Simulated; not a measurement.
# InNHo3, PBE: a self-consistent calculation at fixed positions

Program: an electronic-structure code (development build), plane waves with its own PAW datasets. The cell is strained, with displaced atoms. It was generated, and needn't be a real material.

## Input

Lengths are in Å, energies in eV and positions fractional. Keys for the starting density, mixing and convergence are left out.

```yaml
crystal:
  lattice:
    - [4.865207, -0.055195, -0.029042]
    - [-0.055195, 4.919214, -0.023016]
    - [-0.029042, -0.023016, 4.483883]
  atoms:
    - { symbol: In, position: [0.004889, 0.990699, 0.002728] }
    - { symbol: "N", position: [0.494779, 0.494985, 0.495402] }
    - { symbol: Ho, position: [0.49971, 0.502419, 0.004795] }
    - { symbol: Ho, position: [0.992096, 0.505957, 0.507918] }
    - { symbol: Ho, position: [0.502559, 0.005244, 0.511434] }
kpoints:
  mp_grid: { grid: [4, 4, 4], shift: [0.0, 0.0, 0.5] }
magnetization:
  spin_polarized: false
scf:
  occupations: { method: fermi_dirac }
  lower_state_search: "off"
hamiltonian:
  pseudopotentials: { kind: paw }
  xc: pbe
basis:
  ecutwfc: 420
```

## Result

- Free energy: -39936.9163 eV per cell, -7987.3833 eV per atom (its zero depends on the PAW datasets)
- Energy extrapolated to zero smearing: -39935.9639 eV per cell
- Valence electrons: 81
- k-points at the start of the run: 32
- Spin: not polarised

Electrons near each atom are the smooth valence density's integral over a sphere (radii in Å: In 1.40, N 1.02, Ho 1.40). The spheres may overlap, only waves up to 11 Å⁻¹ are summed, and the values aren't ionic charges.

| Atom | Electrons |
|---|---|
| In 1 | 11.58 |
| N 2 | 4.89 |
| Ho 3 | 19.19 |
| Ho 4 | 19.04 |
| Ho 5 | 19.03 |

Long-wave Fourier components of the smooth valence density, as the integral over the cell of the density times exp(-iG·r), in electrons:

| h k l | d, Å | Re | Im |
|---|---|---|---|
| 0 1 0 | 4.918 | -11.4 | 0.81 |
| 1 0 0 | 4.864 | -11.4 | 0.64 |
| 0 0 1 | 4.484 | -11.0 | 1.23 |
| 1 -1 0 | 3.498 | -2.38 | -2.06 |
| 1 1 0 | 3.420 | -2.42 | 0.83 |
| 0 1 -1 | 3.330 | -2.46 | 0.03 |
| 1 0 -1 | 3.317 | -2.40 | -1.20 |
| 0 1 1 | 3.297 | -2.43 | 1.48 |
| 1 0 1 | 3.276 | -2.53 | -1.01 |
| 1 -1 -1 | 2.761 | 41.9 | 3.07 |
| 1 -1 1 | 2.755 | 41.9 | -1.22 |
| 1 1 -1 | 2.740 | 41.8 | 1.48 |
| 1 1 1 | 2.699 | 41.2 | -2.76 |
| 0 2 0 | 2.459 | 43.9 | -1.09 |

This state isn't known to be the ground state. Spin polarisation was switched off, and a magnetic state may lie much lower.
